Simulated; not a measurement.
# GeAg2S4Ba, r2SCAN: a self-consistent calculation at fixed positions

Program: an electronic-structure code (development build), plane waves with its own PAW datasets. The cell is a slab in vacuum. It was generated, and needn't be a real material.

## Input

Lengths are in Å, energies in eV and positions fractional. Keys for the starting density, mixing and convergence are left out.

```yaml
crystal:
  lattice:
    - [6.229138, 0.0, 0.0]
    - [-2.567899, 5.649021, 0.0]
    - [0.0, 0.0, 20.97269773]
  atoms:
    - { symbol: Ge, position: [0.130048, 0.851276, 0.57770973] }
    - { symbol: Ag, position: [0.216096, 0.833826, 0.40528882] }
    - { symbol: Ag, position: [0.479136, 0.482527, 0.52428129] }
    - { symbol: S, position: [0.192311, 0.261725, 0.59471118] }
    - { symbol: S, position: [0.488956, 0.840248, 0.57453972] }
    - { symbol: S, position: [0.945835, 0.703568, 0.51021868] }
    - { symbol: S, position: [0.431432, 0.252794, 0.42000325] }
    - { symbol: Ba, position: [0.838018, 0.154452, 0.45643213] }
kpoints:
  mp_grid: { grid: [3, 3, 1], shift: [0.0, 0.0, 0.0] }
magnetization:
  spin_polarized: false
scf:
  occupations: { method: fermi_dirac }
  lower_state_search: "off"
hamiltonian:
  pseudopotentials: { kind: paw }
  xc: r2scan
efield:
  axis: 3
  dipole_correction: true
basis:
  ecutwfc: 500
```

## Result

- Free energy: -29099.4118 eV per cell, -3637.4265 eV per atom (its zero depends on the PAW datasets)
- Energy extrapolated to zero smearing: -29099.3825 eV per cell
- Valence electrons: 86
- k-points at the start of the run: 5
- Spin: not polarised

Electrons near each atom are the smooth valence density's integral over a sphere (radii in Å: Ge 1.40, Ag 1.40, S 1.32, Ba 1.40). The spheres may overlap, only waves up to 11 Å⁻¹ are summed, and the values aren't ionic charges.

| Atom | Electrons |
|---|---|
| Ge 1 | 13.58 |
| Ag 2 | 17.96 |
| Ag 3 | 18.18 |
| S 4 | 5.25 |
| S 5 | 5.28 |
| S 6 | 5.88 |
| S 7 | 5.31 |
| Ba 8 | 7.31 |

Long-wave Fourier components of the smooth valence density, as its integral over the cell times exp(-iG·r), in electrons:

| h k l | d, Å | Re | Im |
|---|---|---|---|
| 0 0 1 | 20.973 | -77.0 | -0.20 |
| 0 0 2 | 10.486 | 53.3 | -0.81 |
| 0 0 3 | 6.991 | -23.8 | 3.61 |
| 1 0 0 | 5.671 | -4.33 | -27.0 |
| 0 1 0 | 5.649 | 3.79 | 15.4 |
| 1 0 1 | 5.474 | 3.42 | 21.9 |
| 1 0 -1 | 5.474 | 6.53 | 22.3 |
| 0 1 1 | 5.455 | -0.86 | -16.9 |
| 0 1 -1 | 5.455 | -1.73 | -9.20 |
| 0 0 4 | 5.243 | -2.02 | -7.81 |
| 1 -1 0 | 5.227 | 3.28 | -19.7 |
| 1 -1 1 | 5.072 | -8.53 | 25.7 |
| 1 -1 -1 | 5.072 | -0.97 | 7.81 |
| 1 0 2 | 4.988 | -4.84 | -8.51 |

This state isn't known to be the ground state.
